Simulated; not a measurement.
# Ni4Zr4, LDA: a self-consistent calculation at fixed positions

Program: an electronic-structure code (development build), plane waves with its own PAW datasets. The cell matches entry 2310219 of the Crystallography Open Database, at 1.029 times its volume per atom.

## Input

Lengths are in Å, energies in eV and positions fractional. Keys for the starting density, mixing and convergence are left out.

```yaml
crystal:
  lattice:
    - [3.29888434, 10.03090995, 0.0]
    - [1.64944217, -5.01545497, 0.0]
    - [0.0, 0.0, -4.13975664]
  atoms:
    - { symbol: Ni, position: [0.04085, 0.9183, 0.75], spin: 2.0 }
    - { symbol: Ni, position: [0.54085, 0.9183, 0.75], spin: 2.0 }
    - { symbol: Ni, position: [0.45915, 0.0817, 0.25], spin: 2.0 }
    - { symbol: Ni, position: [0.95915, 0.0817, 0.25], spin: 2.0 }
    - { symbol: Zr, position: [0.18045, 0.6391, 0.75] }
    - { symbol: Zr, position: [0.68045, 0.6391, 0.75] }
    - { symbol: Zr, position: [0.31955, 0.3609, 0.25] }
    - { symbol: Zr, position: [0.81955, 0.3609, 0.25] }
kpoints:
  mp_grid: { grid: [3, 6, 4], shift: [0.0, 0.5, 0.5] }
magnetization:
  spin_polarized: true
scf:
  occupations: { method: fermi_dirac }
hamiltonian:
  pseudopotentials: { kind: paw }
  xc: lda
basis:
  ecutwfc: 420
```

## Result

- Free energy: -39406.8876 eV per cell, -4925.8609 eV per atom (its zero depends on the PAW datasets)
- Energy extrapolated to zero smearing: -39406.7611 eV per cell
- Valence electrons: 120
- k-points at the start of the run: 18
- Spin: collinear, with every site's spin moment under 0.01 μB

Electrons near each atom are the smooth valence density's integral over a sphere (radii in Å: Ni 1.38, Zr 1.40). The spheres may overlap, only waves up to 11 Å⁻¹ are summed, and the values aren't ionic charges.

| Atom | Electrons |
|---|---|
| Ni 1 | 17.85 |
| Ni 2 | 17.85 |
| Ni 3 | 17.85 |
| Ni 4 | 17.85 |
| Zr 5 | 10.08 |
| Zr 6 | 10.08 |
| Zr 7 | 10.08 |
| Zr 8 | 10.08 |

Long-wave Fourier components of the smooth valence density, as its integral over the cell times exp(-iG·r), in electrons:

| h k l | d, Å | Re | Im |
|---|---|---|---|
| 2 -1 0 | 5.016 | 27.1 | 0.00 |
| 2 -1 1 | 3.193 | 23.2 | 0.00 |
| 2 -1 -1 | 3.193 | -23.2 | 0.00 |
| 2 0 0 | 3.134 | 32.6 | 0.00 |
| 0 1 0 | 3.134 | 32.6 | 0.00 |
| 4 -2 0 | 2.508 | -40.4 | 0.00 |
| 2 0 1 | 2.499 | 38.3 | 0.00 |
| 2 0 -1 | 2.499 | -38.3 | 0.00 |
| 0 1 1 | 2.499 | -38.3 | 0.00 |
| 0 1 -1 | 2.499 | 38.3 | 0.00 |
| 4 -1 0 | 2.348 | 16.0 | 0.00 |
| 2 -2 0 | 2.348 | 16.0 | 0.00 |
| 4 -2 1 | 2.145 | 43.8 | 0.00 |
| 4 -2 -1 | 2.145 | -43.8 | 0.00 |

This state isn't known to be the ground state.
